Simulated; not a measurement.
# InHGeRe, PBE: a self-consistent calculation at fixed positions

Program: an electronic-structure code (development build), plane waves with its own PAW datasets. The cell is a known structure type with other elements put in, at an estimated volume. It was generated, and needn't be a real material.

## Input

Lengths are in Å, energies in eV and positions fractional. Keys for the starting density, mixing and convergence are left out.

```yaml
crystal:
  lattice:
    - [2.003364, 3.469924, 0.0]
    - [-2.003364, 3.469924, 0.0]
    - [0.0, 0.0, 4.632801]
  atoms:
    - { symbol: In, position: [0.6667, 0.6666, 0.5652] }
    - { symbol: H, position: [0.6667, 0.6666, 0.9293] }
    - { symbol: Ge, position: [0.3333, 0.3334, 0.4243] }
    - { symbol: Re, position: [0.0, 0.0, 0.0] }
kpoints:
  mp_grid: { grid: [5, 5, 4], shift: [0.0, 0.0, 0.5] }
magnetization:
  spin_polarized: false
scf:
  occupations: { method: fermi_dirac }
  lower_state_search: "off"
hamiltonian:
  pseudopotentials: { kind: paw }
  xc: pbe
basis:
  ecutwfc: 420
```

## Result

- Free energy: -20770.0277 eV per cell, -5192.5069 eV per atom (its zero depends on the PAW datasets)
- Energy extrapolated to zero smearing: -20769.9435 eV per cell
- Valence electrons: 43
- k-points at the start of the run: 30
- Spin: not polarised

Electrons near each atom are the smooth valence density's integral over a sphere (radii in Å: In 1.40, H 0.66, Ge 1.40, Re 1.40). The spheres may overlap, only waves up to 11 Å⁻¹ are summed, and the values aren't ionic charges.

| Atom | Electrons |
|---|---|
| In 1 | 11.95 |
| H 2 | 0.64 |
| Ge 3 | 13.20 |
| Re 4 | 13.18 |

Long-wave Fourier components of the smooth valence density, as its integral over the cell times exp(-iG·r), in electrons:

| h k l | d, Å | Re | Im |
|---|---|---|---|
| 0 0 1 | 4.633 | -7.44 | -1.01 |
| 0 1 0 | 3.470 | -0.38 | -1.10 |
| 1 1 0 | 3.470 | -0.37 | 1.10 |
| 1 0 0 | 3.470 | -0.37 | -1.10 |
| 0 1 1 | 2.777 | 8.24 | 2.58 |
| 0 1 -1 | 2.777 | 20.8 | 1.41 |
| 1 1 1 | 2.777 | 20.8 | -1.41 |
| 1 1 -1 | 2.777 | 8.23 | -2.58 |
| 1 0 1 | 2.777 | 8.23 | 2.58 |
| 1 0 -1 | 2.777 | 20.8 | 1.41 |
| 0 0 2 | 2.316 | 14.8 | 2.83 |
| 1 2 0 | 2.003 | 17.0 | 0.00 |
| 1 -1 0 | 2.003 | 17.0 | 0.00 |
| 2 1 0 | 2.003 | 17.0 | 0.00 |

This state isn't known to be the ground state.
